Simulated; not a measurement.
# Sb2Na2Sr2O, PBE: a self-consistent calculation at fixed positions

Program: an electronic-structure code (development build), plane waves with its own PAW datasets. The cell is a known structure type with other elements put in, at an estimated volume. It was generated, and needn't be a real material.

## Input

Lengths are in Å, energies in eV and positions fractional. Keys for the starting density, mixing and convergence are left out.

```yaml
crystal:
  lattice:
    - [0.0, 4.501719, 0.0]
    - [4.501719, 0.0, 0.0]
    - [2.250859, 2.250859, -8.974994]
  atoms:
    - { symbol: Sb, position: [0.12149, 0.12149, 0.75702] }
    - { symbol: Sb, position: [0.87851, 0.87851, 0.24298] }
    - { symbol: Na, position: [0.3188, 0.3188, 0.3624] }
    - { symbol: Na, position: [0.6812, 0.6812, 0.6376] }
    - { symbol: Sr, position: [0.5, 0.0, 0.0] }
    - { symbol: Sr, position: [0.0, 0.5, 0.0] }
    - { symbol: O, position: [0.5, 0.5, 0.0] }
kpoints:
  mp_grid: { grid: [4, 4, 2], shift: [0.5, 0.5, 0.0] }
magnetization:
  spin_polarized: false
scf:
  occupations: { method: gaussian, width: 0.0732 }
  lower_state_search: "off"
hamiltonian:
  pseudopotentials: { kind: paw }
  xc: pbe
basis:
  ecutwfc: 420
```

## Result

- Free energy: -23600.1062 eV per cell, -3371.4437 eV per atom (its zero depends on the PAW datasets)
- Energy extrapolated to zero smearing: -23600.0893 eV per cell
- Valence electrons: 74
- k-points at the start of the run: 12
- Spin: not polarised

Electrons near each atom are the smooth valence density's integral over a sphere (radii in Å: Sb 1.40, Na 1.40, Sr 1.40, O 0.95). The spheres may overlap, only waves up to 11 Å⁻¹ are summed, and the values aren't ionic charges.

| Atom | Electrons |
|---|---|
| Sb 1 | 13.18 |
| Sb 2 | 13.18 |
| Na 3 | 8.20 |
| Na 4 | 8.20 |
| Sr 5 | 8.41 |
| Sr 6 | 8.41 |
| O 7 | 5.75 |

Long-wave Fourier components of the smooth valence density, as its integral over the cell times exp(-iG·r), in electrons:

| h k l | d, Å | Re | Im |
|---|---|---|---|
| 0 0 1 | 8.975 | 14.0 | 0.00 |
| 0 0 2 | 4.487 | -6.57 | 0.00 |
| 0 1 1 | 4.367 | 4.82 | 0.00 |
| 1 0 1 | 4.367 | 4.82 | 0.00 |
| 0 1 0 | 4.367 | 4.82 | 0.00 |
| 1 0 0 | 4.367 | 4.82 | 0.00 |
| 0 1 2 | 3.597 | -4.89 | 0.00 |
| 0 1 -1 | 3.597 | -4.89 | 0.00 |
| 1 0 2 | 3.597 | -4.89 | 0.00 |
| 1 0 -1 | 3.597 | -4.89 | 0.00 |
| 1 1 1 | 3.183 | 27.0 | 0.00 |
| 1 -1 0 | 3.183 | 27.0 | 0.00 |
| 1 1 0 | 3.000 | -12.5 | 0.00 |
| 1 1 2 | 3.000 | -12.5 | 0.00 |

This state isn't known to be the ground state.
